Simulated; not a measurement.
# BYbCu3, PBE: a self-consistent calculation at fixed positions

Program: an electronic-structure code (development build), plane waves with its own PAW datasets. The cell is a known structure type with other elements put in, then strained and with its atoms displaced. It was generated, and needn't be a real material.

## Input

Lengths are in Å, energies in eV and positions fractional. Keys for the starting density, mixing and convergence are left out.

```yaml
crystal:
  lattice:
    - [4.165999, -0.031984, -0.028391]
    - [-0.031984, 4.317116, 0.01857]
    - [-0.028391, 0.01857, 4.031134]
  symmetry: { detect: false, time_reversal: true }
  atoms:
    - { symbol: B, position: [0.489153, 0.508384, 0.505851] }
    - { symbol: Yb, position: [0.982115, 0.001244, 0.02833], spin: -1.0 }
    - { symbol: Cu, position: [0.99267, 0.502779, 0.510472], spin: 1.0 }
    - { symbol: Cu, position: [0.483499, 0.001681, 0.498243], spin: 1.0 }
    - { symbol: Cu, position: [0.496976, 0.485208, 0.988977], spin: 1.0 }
kpoints:
  mp_grid: { grid: [4, 4, 5], shift: [0.0, 0.0, 0.0] }
magnetization:
  spin_polarized: true
scf:
  occupations: { method: cold, width: 0.06 }
  lower_state_search: "off"
hamiltonian:
  pseudopotentials: { kind: paw }
  xc: pbe
basis:
  ecutwfc: 420
```

## Result

- Free energy: -33826.4959 eV per cell, -6765.2992 eV per atom (its zero depends on the PAW datasets)
- Energy extrapolated to zero smearing: -33826.5047 eV per cell
- Valence electrons: 84
- k-points at the start of the run: 42
- Spin: collinear
- Total spin moment of the cell: about 0.1 μB

Electrons near each atom are the smooth valence density's integral over a sphere (radii in Å: B 1.15, Yb 1.40, Cu 1.40). The spheres may overlap, only waves up to 11 Å⁻¹ are summed, and the values aren't ionic charges. The spin moments are the program's own, from other spheres that don't overlap.

| Atom | Electrons | Spin moment, μB |
|---|---|---|
| B 1 | 2.97 | 0.00 |
| Yb 2 | 22.04 | 0.15 |
| Cu 3 | 18.68 | 0.00 |
| Cu 4 | 18.61 | 0.00 |
| Cu 5 | 18.77 | 0.00 |

Long-wave Fourier components of the smooth valence density, as its integral over the cell times exp(-iG·r), in electrons:

| h k l | d, Å | Re | Im |
|---|---|---|---|
| 0 1 0 | 4.317 | 0.90 | -1.46 |
| 1 0 0 | 4.165 | 0.75 | 0.77 |
| 0 0 1 | 4.031 | 0.47 | -1.29 |
| 1 -1 0 | 3.020 | 3.27 | -1.52 |
| 1 1 0 | 2.975 | 3.12 | 1.58 |
| 0 1 1 | 2.959 | 3.07 | -6.72 |
| 0 1 -1 | 2.933 | 2.92 | 3.40 |
| 1 0 -1 | 2.917 | 2.50 | 5.23 |
| 1 0 1 | 2.877 | 2.99 | -0.35 |
| 1 -1 -1 | 2.436 | 51.5 | 5.19 |
| 1 -1 1 | 2.398 | 51.8 | 0.64 |
| 1 1 -1 | 2.398 | 51.2 | 6.69 |
| 1 1 1 | 2.389 | 51.4 | 2.18 |
| 0 2 0 | 2.158 | 49.2 | 1.29 |

This state isn't known to be the ground state.
